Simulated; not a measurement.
# HgN2Cl2Sc3SnB, a composed functional: a self-consistent calculation at fixed positions

Program: an electronic-structure code (development build), plane waves with its own PAW datasets. The cell is a stack of two films. It was generated, and needn't be a real material.

## Input

Lengths are in Å, energies in eV and positions fractional. Keys for the starting density, mixing and convergence are left out.

```yaml
crystal:
  lattice:
    - [4.480713, 0.134535, 0.16462]
    - [-0.160748, -5.20436, -0.052107]
    - [0.406886, 0.107789, 10.508016]
  atoms:
    - { symbol: Hg, position: [0.471119, 0.017547, 0.273361] }
    - { symbol: "N", position: [0.549889, 0.679001, 0.426371] }
    - { symbol: "N", position: [0.55238, 0.16821, 0.140251] }
    - { symbol: Cl, position: [0.019035, 0.229947, 0.434545] }
    - { symbol: Cl, position: [0.089688, 0.728117, 0.12309] }
    - { symbol: Sc, position: [0.838387, 0.253979, 0.667281] }
    - { symbol: Sc, position: [0.330922, 0.75096, 0.677404] }
    - { symbol: Sc, position: [0.793675, 0.715958, 0.876279] }
    - { symbol: Sn, position: [0.22759, 0.268129, 0.85814] }
    - { symbol: B, position: [0.806181, 0.802914, 0.668066] }
kpoints:
  mp_grid: { grid: [4, 4, 2], shift: [0.0, 0.5, 0.0] }
magnetization:
  spin_polarized: false
scf:
  occupations: { method: fermi_dirac, width: 0.0554 }
  lower_state_search: "off"
hamiltonian:
  pseudopotentials: { kind: paw }
  xc: { exchange: { rpw86: 0.16, slater: 0.84 }, correlation: vwn5 }
basis:
  ecutwfc: 420
```

## Result

- Free energy: -28835.3879 eV per cell, -2883.5388 eV per atom (its zero depends on the PAW datasets)
- Energy extrapolated to zero smearing: -28835.3186 eV per cell
- Valence electrons: 94
- k-points at the start of the run: 16
- Spin: not polarised

Electrons near each atom are the smooth valence density's integral over a sphere (radii in Å: Hg 1.40, N 1.02, Cl 1.28, Sc 1.40, Sn 1.40, B 1.15). The spheres may overlap, only waves up to 11 Å⁻¹ are summed, and the values aren't ionic charges.

| Atom | Electrons |
|---|---|
| Hg 1 | 19.27 |
| N 2 | 4.18 |
| N 3 | 5.00 |
| Cl 4 | 6.12 |
| Cl 5 | 6.07 |
| Sc 6 | 9.56 |
| Sc 7 | 9.67 |
| Sc 8 | 9.44 |
| Sn 9 | 12.26 |
| B 10 | 2.72 |

Long-wave Fourier components of the smooth valence density, as its integral over the cell times exp(-iG·r), in electrons:

| h k l | d, Å | Re | Im |
|---|---|---|---|
| 0 0 1 | 10.485 | -0.80 | 6.08 |
| 0 0 2 | 5.242 | -23.8 | 5.85 |
| 0 1 0 | 5.197 | 14.2 | -2.19 |
| 0 1 -1 | 4.688 | -2.02 | 19.3 |
| 0 1 1 | 4.625 | -3.58 | -16.5 |
| 1 0 0 | 4.465 | -9.04 | -4.28 |
| 1 0 1 | 4.223 | 1.44 | 14.6 |
| 1 0 -1 | 4.002 | 5.27 | -21.2 |
| 0 1 -2 | 3.722 | -19.9 | 2.70 |
| 0 1 2 | 3.660 | -9.19 | 0.43 |
| 1 0 2 | 3.531 | 17.2 | 2.56 |
| 0 0 3 | 3.495 | 0.20 | 7.01 |
| 1 -1 0 | 3.491 | -10.6 | 3.03 |
| 1 -1 1 | 3.384 | -1.10 | 3.88 |

This state isn't known to be the ground state.
